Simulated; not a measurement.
# Fe5Ho, a composed functional: a self-consistent calculation at fixed positions

Program: an electronic-structure code (development build), plane waves with its own PAW datasets. The cell is a known structure type with other elements put in, at an estimated volume. It was generated, and needn't be a real material.

## Input

Lengths are in Å, energies in eV and positions fractional. Keys for the starting density, mixing and convergence are left out.

```yaml
crystal:
  lattice:
    - [2.45071114, 4.2447512, 0.0]
    - [-2.45071114, 4.2447512, 0.0]
    - [0.0, 0.0, 4.09448024]
  atoms:
    - { symbol: Fe, position: [0.5, 0.5, 0.5] }
    - { symbol: Fe, position: [0.5, 0.0, 0.5] }
    - { symbol: Fe, position: [0.0, 0.5, 0.5] }
    - { symbol: Fe, position: [0.3333, 0.3334, 0.0] }
    - { symbol: Fe, position: [0.6666, 0.6667, 0.0] }
    - { symbol: Ho, position: [0.0, 0.0, 0.0] }
kpoints:
  mp_grid: { grid: [4, 4, 5], shift: [0.0, 0.0, 0.5] }
magnetization:
  spin_polarized: false
scf:
  occupations: { method: fermi_dirac }
  lower_state_search: "off"
hamiltonian:
  pseudopotentials: { kind: paw }
  xc: { exchange: { slater: 0.52, rpbe: 0.48 }, correlation: lyp }
basis:
  ecutwfc: 420
```

## Result

- Free energy: -33344.1027 eV per cell, -5557.3505 eV per atom (its zero depends on the PAW datasets)
- Energy extrapolated to zero smearing: -33343.5847 eV per cell
- Valence electrons: 101
- k-points at the start of the run: 21
- Spin: not polarised

Electrons near each atom are the smooth valence density's integral over a sphere (radii in Å: Fe 1.40, Ho 1.40). The spheres may overlap, only waves up to 11 Å⁻¹ are summed, and the values aren't ionic charges.

| Atom | Electrons |
|---|---|
| Fe 1 | 15.98 |
| Fe 2 | 15.98 |
| Fe 3 | 15.98 |
| Fe 4 | 15.90 |
| Fe 5 | 15.90 |
| Ho 6 | 19.05 |

Long-wave Fourier components of the smooth valence density, as its integral over the cell times exp(-iG·r), in electrons:

| h k l | d, Å | Re | Im |
|---|---|---|---|
| 0 1 0 | 4.245 | -10.3 | 0.00 |
| 1 0 0 | 4.245 | -10.3 | 0.00 |
| 1 1 0 | 4.245 | -10.3 | 0.00 |
| 0 0 1 | 4.095 | 2.99 | 0.00 |
| 0 1 1 | 2.947 | 13.4 | 0.00 |
| 0 1 -1 | 2.947 | 13.4 | 0.00 |
| 1 0 1 | 2.947 | 13.4 | 0.00 |
| 1 0 -1 | 2.947 | 13.4 | 0.00 |
| 1 1 1 | 2.947 | 13.4 | 0.00 |
| 1 1 -1 | 2.947 | 13.4 | 0.00 |
| 1 -1 0 | 2.451 | 21.5 | 0.01 |
| 1 2 0 | 2.451 | 21.5 | -0.01 |
| 2 1 0 | 2.451 | 21.5 | 0.01 |
| 0 2 0 | 2.122 | 27.7 | 0.01 |

This state isn't known to be the ground state.
